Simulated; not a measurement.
# Sn2Er2Pd2, PBE: a self-consistent calculation at fixed positions

Program: an electronic-structure code (development build), plane waves with its own PAW datasets. The cell is a known structure type with other elements put in, then strained and with its atoms displaced. It was generated, and needn't be a real material.

## Input

Lengths are in Å, energies in eV and positions fractional. Keys for the starting density, mixing and convergence are left out.

```yaml
crystal:
  lattice:
    - [2.268106, 3.885102, -0.011111]
    - [-2.248703, 3.8739, -0.007089]
    - [-0.006396, -0.016712, 7.098041]
  atoms:
    - { symbol: Sn, position: [0.658527, 0.649069, 0.477824] }
    - { symbol: Sn, position: [0.382777, 0.307096, 0.98838] }
    - { symbol: Er, position: [0.010637, 0.996717, 0.255024] }
    - { symbol: Er, position: [0.921052, 0.989345, 0.737293] }
    - { symbol: Pd, position: [0.713353, 0.639961, 0.070591] }
    - { symbol: Pd, position: [0.353643, 0.323041, 0.57442] }
kpoints:
  mp_grid: { grid: [5, 5, 3], shift: [0.0, 0.0, 0.0] }
magnetization:
  spin_polarized: false
scf:
  occupations: { method: fermi_dirac }
  lower_state_search: "off"
hamiltonian:
  pseudopotentials: { kind: paw }
  xc: pbe
basis:
  ecutwfc: 420
```

## Result

- Free energy: -50169.7475 eV per cell, -8361.6246 eV per atom (its zero depends on the PAW datasets)
- Energy extrapolated to zero smearing: -50169.1956 eV per cell
- Valence electrons: 108
- k-points at the start of the run: 38
- Spin: not polarised

Electrons near each atom are the smooth valence density's integral over a sphere (radii in Å: Sn 1.40, Er 1.40, Pd 1.40). The spheres may overlap, only waves up to 11 Å⁻¹ are summed, and the values aren't ionic charges.

| Atom | Electrons |
|---|---|
| Sn 1 | 12.54 |
| Sn 2 | 12.50 |
| Er 3 | 20.12 |
| Er 4 | 20.22 |
| Pd 5 | 17.48 |
| Pd 6 | 17.53 |

Long-wave Fourier components of the smooth valence density, as the integral over the cell of the density times exp(-iG·r), in electrons:

| h k l | d, Å | Re | Im |
|---|---|---|---|
| 0 0 1 | 7.098 | -1.97 | -0.52 |
| 1 0 0 | 3.912 | 7.24 | 11.1 |
| 0 1 0 | 3.895 | 9.26 | -1.57 |
| 1 1 0 | 3.879 | 9.31 | 9.52 |
| 0 0 2 | 3.549 | 2.35 | -18.4 |
| 1 0 -1 | 3.432 | -2.05 | 10.2 |
| 1 0 1 | 3.420 | 3.82 | 2.21 |
| 0 1 -1 | 3.416 | -12.2 | 1.97 |
| 0 1 1 | 3.413 | 8.41 | 4.76 |
| 1 1 -1 | 3.411 | 16.8 | -1.84 |
| 1 1 1 | 3.397 | -24.0 | -4.77 |
| 1 0 -2 | 2.634 | -40.3 | -6.79 |
| 1 1 -2 | 2.625 | -39.1 | -12.4 |
| 0 1 -2 | 2.624 | -37.9 | -8.68 |

This state isn't known to be the ground state. Spin polarisation was switched off, and a magnetic state may lie much lower.
